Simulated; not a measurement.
# Sr2ZnCo2, PBE: a self-consistent calculation at fixed positions

Program: an electronic-structure code (development build), plane waves with its own PAW datasets. The cell is a known structure type with other elements put in, at an estimated volume. It was generated, and needn't be a real material.

## Input

Lengths are in Å, energies in eV and positions fractional. Keys for the starting density, mixing and convergence are left out.

```yaml
crystal:
  lattice:
    - [0.0, 3.968325, 0.0]
    - [3.968325, 0.0, 0.0]
    - [1.984162, 1.984162, -6.654517]
  atoms:
    - { symbol: Sr, position: [0.3409, 0.3409, 0.3182] }
    - { symbol: Sr, position: [0.6591, 0.6591, 0.6818] }
    - { symbol: Zn, position: [0.0, 0.0, 0.0] }
    - { symbol: Co, position: [0.1449, 0.1449, 0.7102] }
    - { symbol: Co, position: [0.8551, 0.8551, 0.2898] }
kpoints:
  mp_grid: { grid: [5, 5, 3], shift: [0.0, 0.0, 0.0] }
magnetization:
  spin_polarized: false
scf:
  occupations: { method: cold, width: 0.027 }
  lower_state_search: "off"
hamiltonian:
  pseudopotentials: { kind: paw }
  xc: pbe
basis:
  ecutwfc: 420
```

## Result

- Free energy: -20653.4993 eV per cell, -4130.6999 eV per atom (its zero depends on the PAW datasets)
- Energy extrapolated to zero smearing: -20653.4992 eV per cell
- Valence electrons: 66
- k-points at the start of the run: 24
- Spin: not polarised

Electrons near each atom are the smooth valence density's integral over a sphere (radii in Å: Sr 1.40, Zn 1.40, Co 1.39). The spheres may overlap, only waves up to 11 Å⁻¹ are summed, and the values aren't ionic charges.

| Atom | Electrons |
|---|---|
| Sr 1 | 8.27 |
| Sr 2 | 8.27 |
| Zn 3 | 12.38 |
| Co 4 | 16.99 |
| Co 5 | 16.99 |

Long-wave Fourier components of the smooth valence density, as its integral over the cell times exp(-iG·r), in electrons:

| h k l | d, Å | Re | Im |
|---|---|---|---|
| 0 0 1 | 6.654 | -3.74 | 0.00 |
| 0 1 0 | 3.803 | 20.4 | 0.00 |
| 1 0 0 | 3.803 | 20.4 | 0.00 |
| 0 1 1 | 3.803 | 20.4 | 0.00 |
| 1 0 1 | 3.803 | 20.4 | 0.00 |
| 0 0 2 | 3.327 | -21.5 | 0.00 |
| 0 1 2 | 2.958 | -5.64 | 0.00 |
| 0 1 -1 | 2.958 | -5.64 | 0.00 |
| 1 0 2 | 2.958 | -5.64 | 0.00 |
| 1 0 -1 | 2.958 | -5.64 | 0.00 |
| 1 -1 0 | 2.806 | 40.9 | 0.00 |
| 1 1 1 | 2.806 | 40.9 | 0.00 |
| 1 1 0 | 2.586 | -1.18 | 0.00 |
| 1 1 2 | 2.586 | -1.17 | 0.00 |

This state isn't known to be the ground state.
